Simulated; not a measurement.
# Rh2V2, r2SCAN +U: a self-consistent calculation at fixed positions

Program: an electronic-structure code (development build), plane waves with its own PAW datasets. The cell is disordered. It was generated, and needn't be a real material.

## Input

Lengths are in Å, energies in eV and positions fractional. Keys for the starting density, mixing and convergence are left out.

```yaml
crystal:
  lattice:
    - [3.68508, -0.070397, -0.117897]
    - [0.474969, 4.260988, 0.535925]
    - [-0.279288, -0.318025, 3.695259]
  atoms:
    - { symbol: Rh, position: [0.682656, 0.540502, 0.847007] }
    - { symbol: Rh, position: [0.291169, 0.682248, 0.309514] }
    - { symbol: V, position: [0.740343, 0.032157, 0.139583] }
    - { symbol: V, position: [0.189506, 0.198731, 0.643118] }
kpoints:
  mp_grid: { grid: [5, 4, 5], shift: [0.5, 0.5, 0.5] }
magnetization:
  spin_polarized: false
scf:
  occupations: { method: fermi_dirac, width: 0.0178 }
  lower_state_search: "off"
hamiltonian:
  pseudopotentials: { kind: paw }
  xc: r2scan
  hubbard:
    projectors: all-electron-ortho-atomic
    sites: [{ species: V, l: d, u_eff: 6.28 }]
basis:
  ecutwfc: 500
```

## Result

- Free energy: -18651.2067 eV per cell, -4662.8017 eV per atom (its zero depends on the PAW datasets)
- Energy extrapolated to zero smearing: -18651.2058 eV per cell
- Valence electrons: 60
- k-points at the start of the run: 50
- Spin: not polarised

Electrons near each atom are the smooth valence density's integral over a sphere (radii in Å: Rh 1.40, V 1.40). The spheres may overlap, only waves up to 11 Å⁻¹ are summed, and the values aren't ionic charges.

| Atom | Electrons |
|---|---|
| Rh 1 | 16.79 |
| Rh 2 | 16.74 |
| V 3 | 12.54 |
| V 4 | 12.37 |

Eigenvalues of the Hubbard occupation matrices (for one spin):

- V 3 3d: 0.09 0.12 0.17 0.62 0.86
- V 4 3d: 0.08 0.09 0.11 0.76 0.84

Long-wave Fourier components of the smooth valence density, as the integral over the cell of the density times exp(-iG·r), in electrons:

| h k l | d, Å | Re | Im |
|---|---|---|---|
| 0 1 0 | 4.301 | -5.33 | 3.90 |
| 0 0 1 | 3.696 | 2.75 | -1.23 |
| 1 0 0 | 3.652 | -5.25 | -0.04 |
| 1 1 0 | 2.918 | 7.05 | -5.86 |
| 0 1 1 | 2.860 | 10.7 | -6.55 |
| 1 0 -1 | 2.751 | 1.17 | 16.6 |
| 0 1 -1 | 2.749 | -11.7 | 9.70 |
| 1 -1 0 | 2.667 | 4.16 | 6.35 |
| 1 0 1 | 2.467 | -7.18 | 17.9 |
| 1 1 -1 | 2.359 | -15.0 | 13.2 |
| 1 -1 -1 | 2.278 | -14.5 | -18.0 |
| 1 1 1 | 2.227 | 17.3 | -8.79 |
| 0 2 0 | 2.150 | 2.37 | -15.2 |
| 1 -1 1 | 2.063 | 12.5 | 13.0 |

A later search on this cell and these settings reached a state 27 meV per atom lower, so the state above isn't the ground state.
